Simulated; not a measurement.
# HfO3, r2SCAN: a self-consistent calculation at fixed positions

Program: an electronic-structure code (development build), plane waves with its own PAW datasets. The system is an isolated atom, molecule or cluster in a periodic box.

## Input

Lengths are in Å, energies in eV and positions fractional. Keys for the starting density, mixing and convergence are left out.

```yaml
crystal:
  lattice:
    - [13.383663, 0.0, 0.0]
    - [0.0, 11.559355, 0.0]
    - [0.0, 0.0, 13.245065]
  atoms:
    - { symbol: Hf, position: [0.492526512, 0.549988471, 0.527873037] }
    - { symbol: O, position: [0.520750952, 0.49254355, 0.392738209] }
    - { symbol: O, position: [0.611328915, 0.527304437, 0.607261791] }
    - { symbol: O, position: [0.388671085, 0.450011529, 0.584076121] }
kpoints:
  mp_grid: { grid: [1, 1, 1], shift: [0.0, 0.0, 0.0] }
magnetization:
  spin_polarized: false
scf:
  occupations: { method: fermi_dirac }
  lower_state_search: "off"
hamiltonian:
  pseudopotentials: { kind: paw }
  xc: r2scan
basis:
  ecutwfc: 500
```

## Result

- Free energy: -17432.6167 eV per cell, -4358.1542 eV per atom (its zero depends on the PAW datasets)
- Energy extrapolated to zero smearing: -17432.4487 eV per cell
- Valence electrons: 44
- k-points at the start of the run: 1
- Spin: not polarised

Electrons near each atom are the smooth valence density's integral over a sphere (radii in Å: Hf 1.40, O 0.95). The spheres may overlap, only waves up to 11 Å⁻¹ are summed, and the values aren't ionic charges.

| Atom | Electrons |
|---|---|
| Hf 1 | 24.51 |
| O 2 | 5.46 |
| O 3 | 5.48 |
| O 4 | 5.46 |

Long-wave Fourier components of the smooth valence density, as its integral over the cell times exp(-iG·r), in electrons:

| h k l | d, Å | Re | Im |
|---|---|---|---|
| 1 0 0 | 13.384 | -40.1 | -0.27 |
| 0 0 1 | 13.245 | -39.1 | 7.40 |
| 0 1 0 | 11.559 | -41.3 | 6.15 |
| 1 0 1 | 9.414 | 36.1 | -4.87 |
| 1 0 -1 | 9.414 | 35.6 | 6.38 |
| 1 1 0 | 8.748 | 36.1 | -6.12 |
| 1 -1 0 | 8.748 | 39.2 | 6.33 |
| 0 1 1 | 8.709 | 35.5 | -12.8 |
| 0 1 -1 | 8.709 | 37.8 | 0.81 |
| 1 1 1 | 7.300 | -31.4 | 9.64 |
| 1 1 -1 | 7.300 | -33.4 | 1.34 |
| 1 -1 1 | 7.300 | -36.2 | -0.53 |
| 1 -1 -1 | 7.300 | -33.6 | -12.8 |
| 2 0 0 | 6.692 | 30.5 | 0.52 |

This state isn't known to be the ground state.
